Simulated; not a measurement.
# Cs2PdC2, PBE: a self-consistent calculation at fixed positions

Program: an electronic-structure code (development build), plane waves with its own PAW datasets. The cell is a slab in vacuum. It was generated, and needn't be a real material.

## Input

Lengths are in Å, energies in eV and positions fractional. Keys for the starting density, mixing and convergence are left out.

```yaml
crystal:
  lattice:
    - [7.539873, 0.0, 0.0]
    - [-1.947668, -5.169511, 0.0]
    - [0.0, 0.0, 19.2484087]
  atoms:
    - { symbol: Cs, position: [0.917021, 0.535347, 0.55207844] }
    - { symbol: Cs, position: [0.462843, 0.811913, 0.51455122] }
    - { symbol: Pd, position: [0.912912, 0.051082, 0.44159495], spin: 1.0 }
    - { symbol: C, position: [0.129377, 0.138745, 0.51330395] }
    - { symbol: C, position: [0.255796, 0.204501, 0.55840505] }
kpoints:
  mp_grid: { grid: [3, 4, 1], shift: [0.5, 0.0, 0.0] }
magnetization:
  spin_polarized: true
scf:
  occupations: { method: fermi_dirac }
hamiltonian:
  pseudopotentials: { kind: paw }
  xc: pbe
efield:
  axis: 3
  dipole_correction: true
basis:
  ecutwfc: 420
```

## Result

- Free energy: -18813.3257 eV per cell, -3762.6651 eV per atom (its zero depends on the PAW datasets)
- Energy extrapolated to zero smearing: -18813.3253 eV per cell
- Valence electrons: 44
- k-points at the start of the run: 7
- Spin: collinear, with every site's spin moment under 0.01 μB

Electrons near each atom are the smooth valence density's integral over a sphere (radii in Å: Cs 1.40, Pd 1.40, C 1.06). The spheres may overlap, only waves up to 11 Å⁻¹ are summed, and the values aren't ionic charges.

| Atom | Electrons |
|---|---|
| Cs 1 | 6.69 |
| Cs 2 | 6.68 |
| Pd 3 | 17.22 |
| C 4 | 4.24 |
| C 5 | 4.13 |

Long-wave Fourier components of the smooth valence density, as its integral over the cell times exp(-iG·r), in electrons:

| h k l | d, Å | Re | Im |
|---|---|---|---|
| 0 0 1 | 19.248 | -41.2 | -1.05 |
| 0 0 2 | 9.624 | 33.6 | 2.02 |
| 1 0 0 | 7.056 | 16.0 | 3.80 |
| 1 0 1 | 6.625 | -10.8 | -7.00 |
| 1 0 -1 | 6.625 | -18.3 | 0.31 |
| 0 0 3 | 6.416 | -23.0 | -2.76 |
| 1 0 2 | 5.690 | 3.95 | 8.75 |
| 1 0 -2 | 5.690 | 17.5 | -4.60 |
| 0 1 0 | 5.170 | 14.4 | -4.31 |
| 1 -1 0 | 5.118 | 9.17 | 11.5 |
| 0 1 1 | 4.993 | -14.6 | -2.38 |
| 0 1 -1 | 4.993 | -12.4 | 10.0 |
| 1 -1 1 | 4.946 | -3.11 | -14.6 |
| 1 -1 -1 | 4.946 | -13.8 | -7.26 |

This state isn't known to be the ground state.
